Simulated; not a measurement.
# Zn2Cl2, a composed functional: a self-consistent calculation at fixed positions

Program: an electronic-structure code (development build), plane waves with its own PAW datasets. The cell is a known structure type with other elements put in, then strained and with its atoms displaced. It was generated, and needn't be a real material.

## Input

Lengths are in Å, energies in eV and positions fractional. Keys for the starting density, mixing and convergence are left out.

```yaml
crystal:
  lattice:
    - [0.004297, 4.03434, -0.041383]
    - [4.177513, 0.004297, -0.032374]
    - [2.130341, 2.069728, -5.019366]
  atoms:
    - { symbol: Zn, position: [0.110591, 0.093242, 0.72821] }
    - { symbol: Zn, position: [0.861335, 0.911955, 0.252361] }
    - { symbol: Cl, position: [0.332576, 0.420022, 0.27675] }
    - { symbol: Cl, position: [0.633862, 0.676476, 0.721242] }
kpoints:
  mp_grid: { grid: [3, 3, 3], shift: [0, 0, 0] }
magnetization:
  spin_polarized: false
scf:
  occupations: { method: gaussian, width: 0.0134 }
hamiltonian:
  pseudopotentials: { kind: paw }
  xc:
    exchange: hjs_pbesol
    correlation: pbesol
    exx: { coeff: 0.211, omega: 0.233 }
basis:
  ecutwfc: 420
```

## Result

The hybrid ran on the mesh above. Its free energy and density were then corrected to a 5×5×4 mesh, by adding the change that a PBEsol run showed between the two meshes.

- Free energy: -8714.2865 eV per cell, -2178.5716 eV per atom (its zero depends on the PAW datasets)
- Valence electrons: 38
- k-points at the start of the run: 14
- Spin: not polarised

Electrons near each atom are the smooth valence density's integral over a sphere (radii in Å: Zn 1.40, Cl 1.28). The spheres may overlap, only waves up to 11 Å⁻¹ are summed, and the values aren't ionic charges.

| Atom | Electrons |
|---|---|
| Zn 1 | 11.04 |
| Zn 2 | 10.98 |
| Cl 3 | 6.23 |
| Cl 4 | 6.22 |

Long-wave Fourier components of the smooth valence density, as its integral over the cell times exp(-iG·r), in electrons:

| h k l | d, Å | Re | Im |
|---|---|---|---|
| 0 0 1 | 4.981 | -3.26 | -0.11 |
| 0 1 1 | 3.874 | 3.87 | 1.98 |
| 0 1 0 | 3.831 | 9.87 | 1.59 |
| 1 0 1 | 3.766 | 5.86 | 1.12 |
| 1 0 0 | 3.713 | 8.06 | 0.62 |
| 1 1 1 | 2.904 | 22.3 | 0.81 |
| 1 -1 0 | 2.899 | 22.2 | 4.33 |
| 0 1 2 | 2.619 | -9.12 | -2.98 |
| 1 0 2 | 2.590 | -7.48 | -2.04 |
| 0 1 -1 | 2.580 | -4.73 | -0.73 |
| 1 0 -1 | 2.539 | -6.66 | 0.17 |
| 1 1 2 | 2.537 | -6.23 | -0.87 |
| 1 -1 1 | 2.510 | 1.89 | 0.25 |
| 1 -1 -1 | 2.501 | -5.73 | -0.83 |

This state isn't known to be the ground state.
